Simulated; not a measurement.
# Fe7NdMo5, a composed functional: a self-consistent calculation at fixed positions

Program: an electronic-structure code (development build), plane waves with its own PAW datasets. The cell is a crystal's, with a point defect. It was generated, and needn't be a real material.

## Input

Lengths are in Å, energies in eV and positions fractional. Keys for the starting density, mixing and convergence are left out.

```yaml
crystal:
  lattice:
    - [5.146044, -0.102436, -0.182935]
    - [-2.661734, 4.244851, 0.083618]
    - [-2.937096, 1.432522, 9.213268]
  atoms:
    - { symbol: Fe, position: [0.017045, 0.036342, 0.984237] }
    - { symbol: Fe, position: [0.581757, 0.930369, 0.757602] }
    - { symbol: Fe, position: [0.094765, 0.90954, 0.762349] }
    - { symbol: Fe, position: [0.065281, 0.435388, 0.771438] }
    - { symbol: Fe, position: [0.923794, 0.617549, 0.205735] }
    - { symbol: Fe, position: [0.915402, 0.076138, 0.2382] }
    - { symbol: Fe, position: [0.400591, 0.10258, 0.221163] }
    - { symbol: Nd, position: [0.139902, 0.821794, 0.493084] }
    - { symbol: Mo, position: [0.847809, 0.173221, 0.498493] }
    - { symbol: Mo, position: [0.34915, 0.665437, 0.040901] }
    - { symbol: Mo, position: [0.643938, 0.334244, 0.962598] }
    - { symbol: Mo, position: [0.4535, 0.551596, 0.363205] }
    - { symbol: Mo, position: [0.566968, 0.483035, 0.635942] }
kpoints:
  mp_grid: { grid: [4, 4, 2], shift: [0.5, 0.0, 0.0] }
magnetization:
  spin_polarized: false
scf:
  occupations: { method: fermi_dirac }
  lower_state_search: "off"
hamiltonian:
  pseudopotentials: { kind: paw }
  xc: { exchange: slater, correlation: pbe }
basis:
  ecutwfc: 420
```

## Result

- Free energy: -61796.9212 eV per cell, -4753.6093 eV per atom (its zero depends on the PAW datasets)
- Energy extrapolated to zero smearing: -61796.4015 eV per cell
- Valence electrons: 196
- k-points at the start of the run: 16
- Spin: not polarised

Electrons near each atom are the smooth valence density's integral over a sphere (radii in Å: Fe 1.40, Nd 1.40, Mo 1.40). The spheres may overlap, only waves up to 11 Å⁻¹ are summed, and the values aren't ionic charges.

| Atom | Electrons |
|---|---|
| Fe 1 | 15.79 |
| Fe 2 | 15.86 |
| Fe 3 | 15.95 |
| Fe 4 | 16.02 |
| Fe 5 | 15.88 |
| Fe 6 | 15.88 |
| Fe 7 | 15.87 |
| Nd 8 | 11.95 |
| Mo 9 | 12.51 |
| Mo 10 | 12.33 |
| Mo 11 | 12.33 |
| Mo 12 | 12.63 |
| Mo 13 | 12.70 |

Long-wave Fourier components of the smooth valence density, as its integral over the cell times exp(-iG·r), in electrons:

| h k l | d, Å | Re | Im |
|---|---|---|---|
| 0 0 1 | 9.107 | 9.80 | 1.19 |
| 0 0 2 | 4.553 | -28.8 | -3.73 |
| 1 -1 -1 | 4.444 | 9.30 | 4.68 |
| 1 0 0 | 4.206 | 18.1 | -0.47 |
| 1 0 -1 | 4.177 | 4.36 | -4.53 |
| 1 -1 0 | 4.167 | 0.92 | -2.83 |
| 0 1 0 | 4.146 | 15.5 | 0.86 |
| 0 1 1 | 4.000 | 2.14 | -3.81 |
| 1 -1 -2 | 3.841 | 20.0 | 2.55 |
| 0 1 -1 | 3.582 | 12.0 | -1.94 |
| 1 0 1 | 3.538 | 8.63 | -2.95 |
| 1 0 -2 | 3.488 | -9.00 | -1.34 |
| 1 -1 1 | 3.358 | -8.40 | -11.2 |
| 0 1 2 | 3.316 | -4.76 | -2.92 |

This state isn't known to be the ground state.
